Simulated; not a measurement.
# Ge5Ag10S20Ba5, LDA: a self-consistent calculation at fixed positions

Program: an electronic-structure code (development build), plane waves with its own PAW datasets. The cell is a slab in vacuum. It was generated, and needn't be a real material.

## Input

Lengths are in Å, energies in eV and positions fractional. Keys for the starting density, mixing and convergence are left out.

```yaml
crystal:
  lattice:
    - [6.281714, 0.0, 0.0]
    - [-2.560234, -5.72877, 0.0]
    - [0.0, 0.0, 41.81609931]
  atoms:
    - { symbol: Ge, position: [0.867282, 0.081837, 0.29842268] }
    - { symbol: Ge, position: [0.286768, 0.726273, 0.42702264] }
    - { symbol: Ge, position: [0.688532, 0.271008, 0.54914077] }
    - { symbol: Ge, position: [0.113372, 0.898941, 0.672511] }
    - { symbol: Ge, position: [0.544557, 0.46418, 0.79659423] }
    - { symbol: Ag, position: [0.798421, 0.196613, 0.20327099] }
    - { symbol: Ag, position: [0.201268, 0.784838, 0.32502139] }
    - { symbol: Ag, position: [0.657509, 0.387028, 0.45402985] }
    - { symbol: Ag, position: [0.058176, 0.929101, 0.57716963] }
    - { symbol: Ag, position: [0.439154, 0.515322, 0.70344841] }
    - { symbol: Ag, position: [0.482628, 0.469724, 0.27194211] }
    - { symbol: Ag, position: [0.920047, 0.121218, 0.39141043] }
    - { symbol: Ag, position: [0.301471, 0.633237, 0.51974416] }
    - { symbol: Ag, position: [0.788173, 0.246679, 0.63713923] }
    - { symbol: Ag, position: [0.194938, 0.775153, 0.76554784] }
    - { symbol: S, position: [0.201521, 0.156844, 0.30628973] }
    - { symbol: S, position: [0.619536, 0.720626, 0.43057762] }
    - { symbol: S, position: [0.01926, 0.314625, 0.55089704] }
    - { symbol: S, position: [0.513728, 0.856688, 0.6747623] }
    - { symbol: S, position: [0.880876, 0.454835, 0.79672901] }
    - { symbol: S, position: [0.864218, 0.436332, 0.29342424] }
    - { symbol: S, position: [0.305252, 0.022532, 0.4184401] }
    - { symbol: S, position: [0.721547, 0.683809, 0.54269971] }
    - { symbol: S, position: [0.090144, 0.211176, 0.67467328] }
    - { symbol: S, position: [0.543557, 0.783138, 0.79268899] }
    - { symbol: S, position: [0.666648, 0.913925, 0.25510566] }
    - { symbol: S, position: [0.044386, 0.514339, 0.37431441] }
    - { symbol: S, position: [0.532943, 0.08176, 0.51114831] }
    - { symbol: S, position: [0.896154, 0.679076, 0.62935871] }
    - { symbol: S, position: [0.364689, 0.258262, 0.74987614] }
    - { symbol: S, position: [0.280269, 0.407907, 0.21360315] }
    - { symbol: S, position: [0.646154, 0.940475, 0.33290675] }
    - { symbol: S, position: [0.079266, 0.531417, 0.4712049] }
    - { symbol: S, position: [0.501033, 0.084559, 0.59119737] }
    - { symbol: S, position: [0.91022, 0.693462, 0.71914839] }
    - { symbol: Ba, position: [0.116023, 0.885543, 0.23580577] }
    - { symbol: Ba, position: [0.57613, 0.421294, 0.36392235] }
    - { symbol: Ba, position: [0.994452, 0.98692, 0.48313443] }
    - { symbol: Ba, position: [0.406284, 0.566035, 0.60562112] }
    - { symbol: Ba, position: [0.858934, 0.200207, 0.73273103] }
kpoints:
  mp_grid: { grid: [3, 3, 1], shift: [0.0, 0.0, 0.0] }
magnetization:
  spin_polarized: false
scf:
  occupations: { method: fermi_dirac }
  lower_state_search: "off"
hamiltonian:
  pseudopotentials: { kind: paw }
  xc: lda
efield:
  axis: 3
  dipole_correction: true
  amplitude: -0.079
basis:
  ecutwfc: 420
```

## Result

- Free energy: -141965.9610 eV per cell, -3549.1490 eV per atom (its zero depends on the PAW datasets)
- Energy extrapolated to zero smearing: -141965.8991 eV per cell
- Valence electrons: 430
- k-points at the start of the run: 5
- Spin: not polarised

Electrons near each atom are the smooth valence density's integral over a sphere (radii in Å: Ge 1.40, Ag 1.40, S 1.32, Ba 1.40). The spheres may overlap, only waves up to 11 Å⁻¹ are summed, and the values aren't ionic charges.

| Atom | Electrons |
|---|---|
| Ge 1 | 14.12 |
| Ge 2 | 13.81 |
| Ge 3 | 13.90 |
| Ge 4 | 13.18 |
| Ge 5 | 13.37 |
| Ag 6 | 17.82 |
| Ag 7 | 18.04 |
| Ag 8 | 18.00 |
| Ag 9 | 17.99 |
| Ag 10 | 18.15 |
| Ag 11 | 18.01 |
| Ag 12 | 17.95 |
| Ag 13 | 18.11 |
| Ag 14 | 18.02 |
| Ag 15 | 18.02 |
| S 16 | 5.65 |
| S 17 | 5.47 |
| S 18 | 5.63 |
| S 19 | 5.23 |
| S 20 | 5.33 |
| S 21 | 5.31 |
| S 22 | 5.74 |
| S 23 | 5.26 |
| S 24 | 5.60 |
| S 25 | 5.46 |
| S 26 | 5.34 |
| S 27 | 5.30 |
| S 28 | 5.56 |
| S 29 | 5.29 |
| S 30 | 5.30 |
| S 31 | 5.08 |
| S 32 | 5.62 |
| S 33 | 5.39 |
| S 34 | 5.41 |
| S 35 | 5.26 |
| Ba 36 | 7.31 |
| Ba 37 | 7.36 |
| Ba 38 | 7.34 |
| Ba 39 | 7.34 |
| Ba 40 | 7.39 |

Long-wave Fourier components of the smooth valence density, as its integral over the cell times exp(-iG·r), in electrons:

| h k l | d, Å | Re | Im |
|---|---|---|---|
| 0 0 1 | 41.816 | -203 | 5.76 |
| 0 0 2 | 20.908 | -74.8 | 1.86 |
| 0 0 3 | 13.939 | 27.3 | 1.03 |
| 0 0 4 | 10.454 | 53.8 | -13.4 |
| 0 0 5 | 8.363 | 8.42 | 4.58 |
| 0 0 6 | 6.969 | -21.2 | 10.3 |
| 0 0 7 | 5.974 | -0.29 | 5.82 |
| 1 0 0 | 5.735 | 5.71 | 3.86 |
| 0 1 0 | 5.729 | -12.8 | -4.78 |
| 1 0 1 | 5.682 | 5.99 | -9.57 |
| 1 0 -1 | 5.682 | -25.9 | 11.6 |
| 0 1 1 | 5.676 | -25.2 | -23.7 |
| 0 1 -1 | 5.676 | 21.8 | 17.9 |
| 1 0 2 | 5.531 | 12.6 | -5.26 |

This state isn't known to be the ground state.
